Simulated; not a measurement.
# VN, a composed functional: a self-consistent calculation at fixed positions

Program: an electronic-structure code (development build), plane waves with its own PAW datasets. The cell is a known structure type with other elements put in, at an estimated volume. It was generated, and needn't be a real material.

## Input

Lengths are in Å, energies in eV and positions fractional. Keys for the starting density, mixing and convergence are left out.

```yaml
crystal:
  lattice:
    - [0.0, 2.119811, 2.119811]
    - [2.119811, 0.0, 2.119811]
    - [2.119811, 2.119811, 0.0]
  atoms:
    - { symbol: V, position: [0.5, 0.5, 0.5], spin: 2.0 }
    - { symbol: "N", position: [0.0, 0.0, 0.0], spin: 0.0 }
kpoints:
  mp_grid: { grid: [7, 7, 7], shift: [0, 0, 0] }
magnetization:
  spin_polarized: true
scf:
  occupations: { method: fermi_dirac }
hamiltonian:
  pseudopotentials: { kind: paw }
  xc:
    exchange: pbe
    correlation: pbe
    exx: { coeff: 0.458, omega: 0.242 }
basis:
  ecutwfc: 420
```

## Result

- Free energy: -3297.1237 eV per cell, -1648.5618 eV per atom (its zero depends on the PAW datasets)
- Energy extrapolated to zero smearing: -3297.1235 eV per cell
- Valence electrons: 18
- k-points at the start of the run: 20
- Spin: collinear
- Total spin moment of the cell: about 2.0 μB

Electrons near each atom are the smooth valence density's integral over a sphere (radii in Å: V 1.40, N 1.02). The spheres may overlap, only waves up to 11 Å⁻¹ are summed, and the values aren't ionic charges. The spin moments are the program's own, from other spheres that don't overlap.

| Atom | Electrons | Spin moment, μB |
|---|---|---|
| V 1 | 12.60 | 1.61 |
| N 2 | 5.11 | 0.05 |

Long-wave Fourier components of the smooth valence density, as its integral over the cell times exp(-iG·r), in electrons:

| h k l | d, Å | Re | Im |
|---|---|---|---|
| 0 0 1 | 2.448 | -4.14 | 0.00 |
| 0 1 0 | 2.448 | -4.14 | 0.00 |
| 1 0 0 | 2.448 | -4.14 | 0.00 |
| 1 1 1 | 2.448 | -4.21 | 0.00 |
| 0 1 1 | 2.120 | 8.41 | 0.00 |
| 1 0 1 | 2.120 | 8.41 | 0.00 |
| 1 1 0 | 2.120 | 8.41 | 0.00 |
| 1 2 1 | 1.499 | 4.86 | 0.00 |
| 2 1 1 | 1.499 | 4.86 | 0.00 |
| 0 1 -1 | 1.499 | 4.63 | 0.00 |
| 1 0 -1 | 1.499 | 4.63 | 0.00 |
| 1 1 2 | 1.499 | 4.86 | 0.00 |
| 1 -1 0 | 1.499 | 4.63 | 0.00 |
| 0 1 2 | 1.278 | -2.15 | 0.00 |

This state isn't known to be the ground state.
